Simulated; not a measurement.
# PbCl3Rb, r2SCAN: a self-consistent calculation at fixed positions

Program: an electronic-structure code (development build), plane waves with its own PAW datasets. The cell is a known structure type with other elements put in, then strained and with its atoms displaced. It was generated, and needn't be a real material.

## Input

Lengths are in Å, energies in eV and positions fractional. Keys for the starting density, mixing and convergence are left out.

```yaml
crystal:
  lattice:
    - [5.566445, -0.033403, 0.0171]
    - [-0.033403, 5.536165, 0.002909]
    - [0.0171, 0.002909, 5.473766]
  atoms:
    - { symbol: Pb, position: [0.489716, 0.474641, 0.512343] }
    - { symbol: Cl, position: [0.001617, 0.477232, 0.504949] }
    - { symbol: Cl, position: [0.498924, 0.992056, 0.488632] }
    - { symbol: Cl, position: [0.504903, 0.485377, 0.00366] }
    - { symbol: Rb, position: [0.994715, 0.001733, 6.7e-05] }
kpoints:
  mp_grid: { grid: [3, 3, 4], shift: [0.0, 0.5, 0.0] }
magnetization:
  spin_polarized: false
scf:
  occupations: { method: cold, width: 0.0138 }
  lower_state_search: "off"
hamiltonian:
  pseudopotentials: { kind: paw }
  xc: r2scan
basis:
  ecutwfc: 500
```

## Result

- Free energy: -18457.7782 eV per cell, -3691.5556 eV per atom (its zero depends on the PAW datasets)
- Energy extrapolated to zero smearing: -18457.7782 eV per cell
- Valence electrons: 44
- k-points at the start of the run: 19
- Spin: not polarised

Electrons near each atom are the smooth valence density's integral over a sphere (radii in Å: Pb 1.40, Cl 1.28, Rb 1.40). The spheres may overlap, only waves up to 11 Å⁻¹ are summed, and the values aren't ionic charges.

| Atom | Electrons |
|---|---|
| Pb 1 | 11.89 |
| Cl 2 | 6.23 |
| Cl 3 | 6.24 |
| Cl 4 | 6.25 |
| Rb 5 | 7.42 |

Long-wave Fourier components of the smooth valence density, as the integral over the cell of the density times exp(-iG·r), in electrons:

| h k l | d, Å | Re | Im |
|---|---|---|---|
| 1 0 0 | 5.566 | -10.2 | -0.40 |
| 0 1 0 | 5.536 | -10.0 | -2.92 |
| 0 0 1 | 5.474 | -10.1 | 0.48 |
| 1 -1 0 | 3.949 | 9.96 | -0.28 |
| 1 0 1 | 3.915 | 9.92 | 0.89 |
| 1 1 0 | 3.902 | 9.73 | 1.55 |
| 0 1 1 | 3.894 | 9.88 | 0.31 |
| 1 0 -1 | 3.891 | 9.80 | 1.12 |
| 0 1 -1 | 3.890 | 9.60 | 2.48 |
| 1 -1 1 | 3.208 | 8.18 | 0.40 |
| 1 -1 -1 | 3.197 | 8.06 | -0.96 |
| 1 1 1 | 3.185 | 8.12 | -0.02 |
| 1 1 -1 | 3.170 | 8.30 | -1.34 |
| 2 0 0 | 2.783 | 20.1 | 0.91 |

This state isn't known to be the ground state.
